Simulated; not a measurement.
# BaYb2PtO5, PBE: a self-consistent calculation at fixed positions

Program: an electronic-structure code (development build), plane waves with its own PAW datasets. The cell is a known structure type with other elements put in, then strained and with its atoms displaced. It was generated, and needn't be a real material.

## Input

Lengths are in Å, energies in eV and positions fractional. Keys for the starting density, mixing and convergence are left out.

```yaml
crystal:
  lattice:
    - [-0.00439, 5.725184, -0.015234]
    - [3.811431, -0.002881, -0.01089]
    - [1.919572, 2.875887, -5.563599]
  atoms:
    - { symbol: Ba, position: [0.494666, 0.49583, 0.002226] }
    - { symbol: Yb, position: [0.206243, 0.700214, 0.587998] }
    - { symbol: Yb, position: [0.791913, 0.309248, 0.404489] }
    - { symbol: Pt, position: [0.994147, 0.994938, 0.998901] }
    - { symbol: O, position: [0.391607, 0.156423, 0.703192] }
    - { symbol: O, position: [0.919503, 0.167554, 0.695899] }
    - { symbol: O, position: [0.600014, 0.837236, 0.307935] }
    - { symbol: O, position: [0.076197, 0.842107, 0.31021] }
    - { symbol: O, position: [0.998667, 0.514075, 0.000534] }
kpoints:
  mp_grid: { grid: [4, 5, 3], shift: [0.0, 0.5, 0.0] }
magnetization:
  spin_polarized: false
scf:
  occupations: { method: fermi_dirac }
  lower_state_search: "off"
hamiltonian:
  pseudopotentials: { kind: paw }
  xc: pbe
basis:
  ecutwfc: 420
```

## Result

- Free energy: -48905.8929 eV per cell, -5433.9881 eV per atom (its zero depends on the PAW datasets)
- Energy extrapolated to zero smearing: -48905.7090 eV per cell
- Valence electrons: 106
- k-points at the start of the run: 31
- Spin: not polarised

Electrons near each atom are the smooth valence density's integral over a sphere (radii in Å: Ba 1.40, Yb 1.40, Pt 1.40, O 0.95). The spheres may overlap, only waves up to 11 Å⁻¹ are summed, and the values aren't ionic charges.

| Atom | Electrons |
|---|---|
| Ba 1 | 7.40 |
| Yb 2 | 22.37 |
| Yb 3 | 22.33 |
| Pt 4 | 17.61 |
| O 5 | 5.67 |
| O 6 | 5.67 |
| O 7 | 5.69 |
| O 8 | 5.67 |
| O 9 | 5.96 |

Long-wave Fourier components of the smooth valence density, as its integral over the cell times exp(-iG·r), in electrons:

| h k l | d, Å | Re | Im |
|---|---|---|---|
| 0 0 1 | 5.550 | -15.0 | -0.64 |
| 1 0 1 | 5.099 | 27.0 | 0.87 |
| 1 0 0 | 5.077 | 25.6 | 0.33 |
| 0 1 1 | 3.611 | 6.88 | 0.51 |
| 0 1 0 | 3.599 | 1.32 | 1.02 |
| 1 -1 0 | 3.175 | -22.2 | -1.53 |
| 1 1 1 | 3.170 | -22.3 | 1.35 |
| 1 0 2 | 3.115 | -14.9 | -0.86 |
| 1 0 -1 | 3.100 | -14.9 | 0.54 |
| 2 0 1 | 2.863 | 32.3 | 1.95 |
| 0 0 2 | 2.775 | 16.7 | 1.34 |
| 1 1 2 | 2.762 | 35.1 | 2.17 |
| 1 -1 -1 | 2.758 | 35.5 | 0.11 |
| 1 -1 1 | 2.754 | 33.1 | 0.75 |

This state isn't known to be the ground state.
